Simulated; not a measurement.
# Pt3Nb, a composed functional: a self-consistent calculation at fixed positions

Program: an electronic-structure code (development build), plane waves with its own PAW datasets. The cell is a known structure type with other elements put in, at an estimated volume. It was generated, and needn't be a real material.

## Input

Lengths are in Å, energies in eV and positions fractional. Keys for the starting density, mixing and convergence are left out.

```yaml
crystal:
  lattice:
    - [0.0, 3.932571, 0.0]
    - [3.932571, 0.0, 0.0]
    - [1.966286, 1.966286, -3.993009]
  atoms:
    - { symbol: Pt, position: [0.75, 0.25, 0.5] }
    - { symbol: Pt, position: [0.25, 0.75, 0.5] }
    - { symbol: Pt, position: [0.5, 0.5, 0.0] }
    - { symbol: Nb, position: [0.0, 0.0, 0.0] }
kpoints:
  mp_grid: { grid: [5, 5, 5], shift: [0.0, 0.0, 0.0] }
magnetization:
  spin_polarized: false
scf:
  occupations: { method: fermi_dirac }
  lower_state_search: "off"
hamiltonian:
  pseudopotentials: { kind: paw }
  xc: { exchange: { slater: 0.37, pbe: 0.63 }, correlation: pbe }
basis:
  ecutwfc: 420
```

## Result

- Free energy: -41656.9851 eV per cell, -10414.2463 eV per atom (its zero depends on the PAW datasets)
- Energy extrapolated to zero smearing: -41656.9470 eV per cell
- Valence electrons: 67
- k-points at the start of the run: 18
- Spin: not polarised

Electrons near each atom are the smooth valence density's integral over a sphere (radii in Å: Pt 1.40, Nb 1.40). The spheres may overlap, only waves up to 11 Å⁻¹ are summed, and the values aren't ionic charges.

| Atom | Electrons |
|---|---|
| Pt 1 | 17.17 |
| Pt 2 | 17.17 |
| Pt 3 | 17.19 |
| Nb 4 | 11.38 |

Long-wave Fourier components of the smooth valence density, as the integral over the cell of the density times exp(-iG·r), in electrons:

| h k l | d, Å | Re | Im |
|---|---|---|---|
| 0 0 1 | 3.993 | -4.63 | 0.00 |
| 0 1 0 | 3.528 | -4.47 | 0.00 |
| 0 1 1 | 3.528 | -4.47 | 0.00 |
| 1 0 0 | 3.528 | -4.47 | 0.00 |
| 1 0 1 | 3.528 | -4.47 | 0.00 |
| 1 -1 0 | 2.781 | -3.91 | 0.00 |
| 1 1 1 | 2.781 | -3.91 | 0.00 |
| 1 1 0 | 2.282 | 28.1 | 0.00 |
| 1 1 2 | 2.282 | 28.1 | 0.00 |
| 1 -1 1 | 2.282 | 28.1 | 0.00 |
| 1 -1 -1 | 2.282 | 28.1 | 0.00 |
| 0 1 2 | 2.204 | -3.11 | 0.00 |
| 0 1 -1 | 2.204 | -3.11 | 0.00 |
| 1 0 2 | 2.204 | -3.11 | 0.00 |

This state isn't known to be the ground state.
